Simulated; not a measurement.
# LaO6Ba2Ru, r2SCAN: a self-consistent calculation at fixed positions

Program: an electronic-structure code (development build), plane waves with its own PAW datasets. The cell is strained, with displaced atoms. It was generated, and needn't be a real material.

## Input

Lengths are in Å, energies in eV and positions fractional. Keys for the starting density, mixing and convergence are left out.

```yaml
crystal:
  lattice:
    - [2.983331, 2.980534, 4.184198]
    - [2.868864, -2.93061, 4.245562]
    - [5.943439, 0.117032, -0.030501]
  atoms:
    - { symbol: La, position: [0.499646, 0.494118, 0.01208] }
    - { symbol: O, position: [0.201148, 0.752929, 0.285876] }
    - { symbol: O, position: [0.804519, 0.256985, 0.693844] }
    - { symbol: O, position: [0.794478, 0.244907, 0.245595] }
    - { symbol: O, position: [0.199301, 0.75239, 0.760884] }
    - { symbol: Ba, position: [0.747853, 0.73356, 0.256321] }
    - { symbol: Ba, position: [0.256699, 0.262026, 0.742019] }
    - { symbol: Ru, position: [0.998545, 0.997435, 0.497612] }
    - { symbol: O, position: [0.251701, 0.190617, 0.286543] }
    - { symbol: O, position: [0.73556, 0.802866, 0.73666] }
kpoints:
  mp_grid: { grid: [4, 4, 4], shift: [0.0, 0.5, 0.0] }
magnetization:
  spin_polarized: false
scf:
  occupations: { method: fermi_dirac }
  lower_state_search: "off"
hamiltonian:
  pseudopotentials: { kind: paw }
  xc: r2scan
basis:
  ecutwfc: 500
```

## Result

- Free energy: -27505.3284 eV per cell, -2750.5328 eV per atom (its zero depends on the PAW datasets)
- Energy extrapolated to zero smearing: -27505.2015 eV per cell
- Valence electrons: 83
- k-points at the start of the run: 32
- Spin: not polarised

Electrons near each atom are the smooth valence density's integral over a sphere (radii in Å: La 1.40, O 0.95, Ba 1.40, Ru 1.40). The spheres may overlap, only waves up to 11 Å⁻¹ are summed, and the values aren't ionic charges.

| Atom | Electrons |
|---|---|
| La 1 | 8.56 |
| O 2 | 5.78 |
| O 3 | 5.75 |
| O 4 | 5.73 |
| O 5 | 5.70 |
| Ba 6 | 7.37 |
| Ba 7 | 7.36 |
| Ru 8 | 16.15 |
| O 9 | 5.74 |
| O 10 | 5.72 |

Long-wave Fourier components of the smooth valence density, as the integral over the cell of the density times exp(-iG·r), in electrons:

| h k l | d, Å | Re | Im |
|---|---|---|---|
| 0 0 1 | 4.896 | -10.4 | -0.79 |
| 0 1 0 | 4.884 | 8.28 | 0.02 |
| 1 1 1 | 4.826 | -9.92 | -0.74 |
| 1 0 0 | 4.803 | 11.3 | 0.09 |
| 1 0 1 | 4.272 | -17.9 | -0.07 |
| 1 1 0 | 4.229 | 17.4 | -0.26 |
| 0 1 1 | 4.109 | -17.9 | 1.08 |
| 0 1 -1 | 3.042 | -12.1 | 1.30 |
| 2 1 1 | 2.970 | -11.5 | 0.23 |
| 1 1 2 | 2.970 | 11.3 | -1.22 |
| 1 -1 0 | 2.954 | 11.0 | -0.44 |
| 1 2 1 | 2.950 | -11.7 | -0.88 |
| 1 0 -1 | 2.945 | -12.0 | -0.06 |
| 1 0 2 | 2.585 | 8.05 | 0.74 |

This state isn't known to be the ground state.
